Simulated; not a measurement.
# BaO5B2Cu, BLYP: a self-consistent calculation at fixed positions

Program: an electronic-structure code (development build), plane waves with its own PAW datasets. The cell is a crystal's, with a point defect. It was generated, and needn't be a real material.

## Input

Lengths are in Å, energies in eV and positions fractional. Keys for the starting density, mixing and convergence are left out.

```yaml
crystal:
  lattice:
    - [3.215674, 4.61891, -0.002422]
    - [3.31107, -4.686411, 0.018821]
    - [0.41748, 0.00473, -3.897722]
  atoms:
    - { symbol: Ba, position: [0.989135, 0.987643, 0.997475] }
    - { symbol: O, position: [0.492131, 0.872585, 0.594081] }
    - { symbol: B, position: [0.131727, 0.512015, 0.396778] }
    - { symbol: B, position: [0.237006, 0.763908, 0.493298] }
    - { symbol: O, position: [0.536225, 0.086758, 0.764647] }
    - { symbol: O, position: [0.921577, 0.468534, 0.222288] }
    - { symbol: O, position: [0.662756, 0.758659, 0.555218] }
    - { symbol: O, position: [0.23681, 0.331908, 0.465788] }
    - { symbol: Cu, position: [0.581117, 0.413341, 0.508085] }
kpoints:
  mp_grid: { grid: [4, 4, 5], shift: [0.5, 0.0, 0.0] }
magnetization:
  spin_polarized: false
scf:
  occupations: { method: fermi_dirac }
  lower_state_search: "off"
hamiltonian:
  pseudopotentials: { kind: paw }
  xc: blyp
basis:
  ecutwfc: 420
```

## Result

- Free energy: -15755.2533 eV per cell, -1750.5837 eV per atom (its zero depends on the PAW datasets)
- Energy extrapolated to zero smearing: -15755.1776 eV per cell
- Valence electrons: 65
- k-points at the start of the run: 40
- Spin: not polarised

Electrons near each atom are the smooth valence density's integral over a sphere (radii in Å: Ba 1.40, O 0.95, B 1.15, Cu 1.40). The spheres may overlap, only waves up to 11 Å⁻¹ are summed, and the values aren't ionic charges.

| Atom | Electrons |
|---|---|
| Ba 1 | 7.41 |
| O 2 | 6.16 |
| B 3 | 5.04 |
| B 4 | 3.67 |
| O 5 | 5.75 |
| O 6 | 5.82 |
| O 7 | 5.91 |
| O 8 | 5.87 |
| Cu 9 | 19.07 |

Long-wave Fourier components of the smooth valence density, as the integral over the cell of the density times exp(-iG·r), in electrons:

| h k l | d, Å | Re | Im |
|---|---|---|---|
| 0 1 0 | 5.376 | -9.52 | -5.43 |
| 1 0 0 | 5.271 | -14.5 | 7.59 |
| 1 -1 0 | 4.652 | 5.66 | -7.45 |
| 0 0 1 | 3.899 | -26.5 | 2.89 |
| 0 1 1 | 3.289 | 14.9 | 14.1 |
| 1 0 1 | 3.274 | 19.8 | -16.0 |
| 1 1 0 | 3.245 | 1.56 | -0.91 |
| 0 1 -1 | 3.038 | 18.1 | -7.49 |
| 1 0 -1 | 3.012 | 22.8 | 9.49 |
| 1 -1 1 | 2.995 | -7.89 | 4.62 |
| 1 -1 -1 | 2.981 | -6.75 | 4.70 |
| 1 -2 0 | 2.821 | 4.24 | 14.0 |
| 2 -1 0 | 2.776 | 5.52 | 9.73 |
| 0 2 0 | 2.688 | 8.37 | 18.3 |

This state isn't known to be the ground state.
